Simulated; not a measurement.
# Co2V2O6, PBE: a self-consistent calculation at fixed positions

Program: an electronic-structure code (development build), plane waves with its own PAW datasets. The cell is a known structure type with other elements put in, at an estimated volume. It was generated, and needn't be a real material.

## Input

Lengths are in Å, energies in eV and positions fractional. Keys for the starting density, mixing and convergence are left out.

```yaml
crystal:
  lattice:
    - [5.02198502, 0.0, 0.0]
    - [-2.51099251, 4.34916872, 0.0]
    - [-2.51099251, 1.44972026, 4.63026441]
  atoms:
    - { symbol: Co, position: [0.35605, 0.64395, 0.06815] }
    - { symbol: Co, position: [0.64395, 0.35605, 0.93185] }
    - { symbol: V, position: [0.14676, 0.85324, 0.44028] }
    - { symbol: V, position: [0.85324, 0.14676, 0.55972] }
    - { symbol: O, position: [0.56275, 0.77953, 0.73437] }
    - { symbol: O, position: [0.22047, 0.04885, 0.73437] }
    - { symbol: O, position: [0.95115, 0.43725, 0.73437] }
    - { symbol: O, position: [0.43725, 0.22047, 0.26563] }
    - { symbol: O, position: [0.77953, 0.95115, 0.26563] }
    - { symbol: O, position: [0.04885, 0.56275, 0.26563] }
kpoints:
  mp_grid: { grid: [4, 4, 4], shift: [0.0, 0.0, 0.0] }
magnetization:
  spin_polarized: false
scf:
  occupations: { method: cold, width: 0.0443 }
hamiltonian:
  pseudopotentials: { kind: paw }
  xc: pbe
basis:
  ecutwfc: 420
```

## Result

- Free energy: -19482.5394 eV per cell, -1948.2539 eV per atom (its zero depends on the PAW datasets)
- Energy extrapolated to zero smearing: -19482.5395 eV per cell
- Valence electrons: 96
- k-points at the start of the run: 14
- Spin: not polarised

Electrons near each atom are the smooth valence density's integral over a sphere (radii in Å: Co 1.39, V 1.40, O 0.95). The spheres may overlap, only waves up to 11 Å⁻¹ are summed, and the values aren't ionic charges.

| Atom | Electrons |
|---|---|
| Co 1 | 16.59 |
| Co 2 | 16.59 |
| V 3 | 13.40 |
| V 4 | 13.40 |
| O 5 | 5.70 |
| O 6 | 5.70 |
| O 7 | 5.70 |
| O 8 | 5.70 |
| O 9 | 5.70 |
| O 10 | 5.70 |

Long-wave Fourier components of the smooth valence density, as its integral over the cell times exp(-iG·r), in electrons:

| h k l | d, Å | Re | Im |
|---|---|---|---|
| 0 0 1 | 4.630 | 4.27 | 0.00 |
| 1 0 0 | 4.151 | -3.43 | 0.00 |
| 1 -1 -1 | 4.151 | -3.43 | 0.00 |
| 0 1 0 | 4.151 | -3.43 | 0.00 |
| 0 1 1 | 3.686 | -14.5 | 0.00 |
| 1 0 -1 | 3.686 | -14.5 | 0.00 |
| 1 -1 0 | 3.686 | -14.5 | 0.00 |
| 1 0 1 | 2.714 | -31.9 | 0.00 |
| 1 -1 -2 | 2.714 | -31.9 | 0.00 |
| 0 1 -1 | 2.714 | -31.9 | 0.00 |
| 1 1 0 | 2.511 | 25.8 | 0.00 |
| 1 -2 -1 | 2.511 | 25.8 | 0.00 |
| 2 -1 -1 | 2.511 | 25.8 | 0.00 |
| 1 0 -2 | 2.341 | 1.60 | 0.00 |

This state isn't known to be the ground state.
